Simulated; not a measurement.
# Ag2Ge2CaSi, PBE: a self-consistent calculation at fixed positions

Program: an electronic-structure code (development build), plane waves with its own PAW datasets. The cell is a crystal's, with a point defect. It was generated, and needn't be a real material.

## Input

Lengths are in Å, energies in eV and positions fractional. Keys for the starting density, mixing and convergence are left out.

```yaml
crystal:
  lattice:
    - [0.065214, 4.578872, -0.080042]
    - [4.555429, 0.065214, -0.031711]
    - [2.350345, 2.423066, -5.776328]
  atoms:
    - { symbol: Ag, position: [0.767241, 0.299843, 0.446483] }
    - { symbol: Ag, position: [0.234338, 0.788996, 0.503619] }
    - { symbol: Ge, position: [0.394861, 0.37618, 0.213722] }
    - { symbol: Ge, position: [0.624687, 0.595205, 0.795713] }
    - { symbol: Ca, position: [0.99825, 0.024601, 0.988189] }
    - { symbol: Si, position: [0.160273, 0.510876, 0.040677] }
kpoints:
  mp_grid: { grid: [4, 4, 3], shift: [0.0, 0.0, 0.5] }
magnetization:
  spin_polarized: false
scf:
  occupations: { method: fermi_dirac }
  lower_state_search: "off"
hamiltonian:
  pseudopotentials: { kind: paw }
  xc: pbe
basis:
  ecutwfc: 420
```

## Result

- Free energy: -26217.4569 eV per cell, -4369.5762 eV per atom (its zero depends on the PAW datasets)
- Energy extrapolated to zero smearing: -26217.4250 eV per cell
- Valence electrons: 80
- k-points at the start of the run: 26
- Spin: not polarised

Electrons near each atom are the smooth valence density's integral over a sphere (radii in Å: Ag 1.40, Ge 1.40, Ca 1.40, Si 1.40). The spheres may overlap, only waves up to 11 Å⁻¹ are summed, and the values aren't ionic charges.

| Atom | Electrons |
|---|---|
| Ag 1 | 18.10 |
| Ag 2 | 18.05 |
| Ge 3 | 13.65 |
| Ge 4 | 13.23 |
| Ca 5 | 8.70 |
| Si 6 | 4.92 |

Long-wave Fourier components of the smooth valence density, as its integral over the cell times exp(-iG·r), in electrons:

| h k l | d, Å | Re | Im |
|---|---|---|---|
| 0 0 1 | 5.717 | -15.4 | -5.46 |
| 1 0 1 | 4.300 | -8.71 | 0.54 |
| 0 1 1 | 4.250 | -17.9 | -0.46 |
| 0 1 0 | 4.212 | -13.7 | -2.21 |
| 1 0 0 | 4.198 | -5.56 | -0.76 |
| 1 1 1 | 3.274 | -0.68 | 4.40 |
| 1 -1 0 | 3.183 | -0.51 | -8.07 |
| 1 0 2 | 2.980 | 5.84 | -3.03 |
| 0 1 2 | 2.942 | 19.3 | 1.10 |
| 0 1 -1 | 2.904 | 16.8 | -2.74 |
| 1 1 2 | 2.884 | 36.0 | 1.56 |
| 1 0 -1 | 2.880 | 8.01 | -0.30 |
| 0 0 2 | 2.859 | 11.6 | 8.32 |
| 1 1 0 | 2.800 | 30.5 | -6.44 |

This state isn't known to be the ground state.
